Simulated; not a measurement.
# Au2Ga4, PBE: a self-consistent calculation at fixed positions

Program: an electronic-structure code (development build), plane waves with its own PAW datasets. The cell is strained, with displaced atoms. It was generated, and needn't be a real material.

## Input

Lengths are in Å, energies in eV and positions fractional. Keys for the starting density, mixing and convergence are left out.

```yaml
crystal:
  lattice:
    - [-2.946064, 6.237095, 3.202087]
    - [2.953719, 0.103622, 3.002499]
    - [3.014127, 3.130972, 0.043214]
  atoms:
    - { symbol: Au, position: [0.001302, 0.093404, 0.979924] }
    - { symbol: Au, position: [0.527464, 0.50812, 0.962549] }
    - { symbol: Ga, position: [0.117097, 0.374204, 0.262348] }
    - { symbol: Ga, position: [0.59272, 0.950051, 0.355146] }
    - { symbol: Ga, position: [0.384082, 0.182709, 0.683223] }
    - { symbol: Ga, position: [0.85064, 0.541472, 0.79281] }
kpoints:
  mp_grid: { grid: [3, 5, 5], shift: [0.0, 0.5, 0.0] }
magnetization:
  spin_polarized: false
scf:
  occupations: { method: fermi_dirac }
  lower_state_search: "off"
hamiltonian:
  pseudopotentials: { kind: paw }
  xc: pbe
basis:
  ecutwfc: 420
```

## Result

- Free energy: -41428.0714 eV per cell, -6904.6786 eV per atom (its zero depends on the PAW datasets)
- Energy extrapolated to zero smearing: -41428.0357 eV per cell
- Valence electrons: 90
- k-points at the start of the run: 38
- Spin: not polarised

Electrons near each atom are the smooth valence density's integral over a sphere (radii in Å: Au 1.40, Ga 1.40). The spheres may overlap, only waves up to 11 Å⁻¹ are summed, and the values aren't ionic charges.

| Atom | Electrons |
|---|---|
| Au 1 | 18.25 |
| Au 2 | 18.40 |
| Ga 3 | 12.05 |
| Ga 4 | 12.75 |
| Ga 5 | 12.17 |
| Ga 6 | 12.77 |

Long-wave Fourier components of the smooth valence density, as the integral over the cell of the density times exp(-iG·r), in electrons:

| h k l | d, Å | Re | Im |
|---|---|---|---|
| 1 0 0 | 7.112 | -2.72 | 3.06 |
| 1 0 1 | 3.695 | 5.06 | 0.86 |
| 0 1 1 | 3.629 | -9.46 | -11.5 |
| 0 1 0 | 3.583 | -5.26 | -17.2 |
| 1 1 1 | 3.561 | 37.3 | -9.06 |
| 2 0 0 | 3.556 | 28.9 | -4.43 |
| 0 0 1 | 3.498 | 17.7 | 5.68 |
| 1 -1 0 | 3.405 | 16.5 | 4.51 |
| 2 0 1 | 3.096 | -12.2 | -0.96 |
| 1 1 0 | 3.028 | -12.1 | -9.32 |
| 1 -1 -1 | 2.981 | -7.69 | -6.87 |
| 2 1 1 | 2.870 | -1.19 | 7.17 |
| 1 0 -1 | 2.776 | 12.3 | 6.29 |
| 2 -1 0 | 2.730 | 2.21 | 4.24 |

This state isn't known to be the ground state.
